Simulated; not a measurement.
# ZrSrAg2, a composed functional: a self-consistent calculation at fixed positions

Program: an electronic-structure code (development build), plane waves with its own PAW datasets. The cell is a known structure type with other elements put in, at an estimated volume. It was generated, and needn't be a real material.

## Input

Lengths are in Å, energies in eV and positions fractional. Keys for the starting density, mixing and convergence are left out.

```yaml
crystal:
  lattice:
    - [2.269867, 3.93152, 0.0]
    - [-2.269867, 3.93152, 0.0]
    - [0.0, -2.621014, 5.642334]
  atoms:
    - { symbol: Zr, position: [0.5, 0.5, 0.5] }
    - { symbol: Sr, position: [0.0, 0.0, 0.0] }
    - { symbol: Ag, position: [0.1888, 0.1888, 0.5664] }
    - { symbol: Ag, position: [0.8112, 0.8112, 0.4336] }
kpoints:
  mp_grid: { grid: [3, 3, 2], shift: [0, 0, 0] }
magnetization:
  spin_polarized: false
scf:
  occupations: { method: fermi_dirac, width: 0.0197 }
hamiltonian:
  pseudopotentials: { kind: paw }
  xc:
    exchange: hjs_pbesol
    correlation: pbesol
    exx: { coeff: 0.274, omega: 0.264 }
basis:
  ecutwfc: 420
```

## Result

The hybrid ran on the mesh above. Its free energy and density were then corrected to a 5×5×3 mesh, by adding the change that a PBEsol run showed between the two meshes.

- Free energy: -22749.9093 eV per cell, -5687.4773 eV per atom (its zero depends on the PAW datasets)
- Valence electrons: 60
- k-points at the start of the run: 8
- Spin: not polarised

Electrons near each atom are the smooth valence density's integral over a sphere (radii in Å: Zr 1.40, Sr 1.40, Ag 1.40). The spheres may overlap, only waves up to 11 Å⁻¹ are summed, and the values aren't ionic charges.

| Atom | Electrons |
|---|---|
| Zr 1 | 10.15 |
| Sr 2 | 8.00 |
| Ag 3 | 18.46 |
| Ag 4 | 18.46 |

Long-wave Fourier components of the smooth valence density, as its integral over the cell times exp(-iG·r), in electrons:

| h k l | d, Å | Re | Im |
|---|---|---|---|
| 0 0 1 | 5.642 | -32.6 | 0.00 |
| 0 1 0 | 3.830 | 9.46 | 0.00 |
| 1 1 -1 | 3.830 | 9.46 | 0.00 |
| 1 0 0 | 3.830 | 9.46 | 0.00 |
| 0 1 -1 | 3.566 | -7.77 | 0.00 |
| 1 1 0 | 3.566 | -7.78 | 0.00 |
| 1 0 -1 | 3.566 | -7.77 | 0.00 |
| 0 1 1 | 2.880 | 10.7 | 0.00 |
| 1 0 1 | 2.880 | 10.7 | 0.00 |
| 1 1 -2 | 2.880 | 10.7 | 0.00 |
| 0 0 2 | 2.821 | 25.9 | 0.00 |
| 0 1 -2 | 2.565 | 19.5 | 0.00 |
| 1 0 -2 | 2.565 | 19.5 | 0.00 |
| 1 1 1 | 2.565 | 19.6 | 0.00 |

This state isn't known to be the ground state.
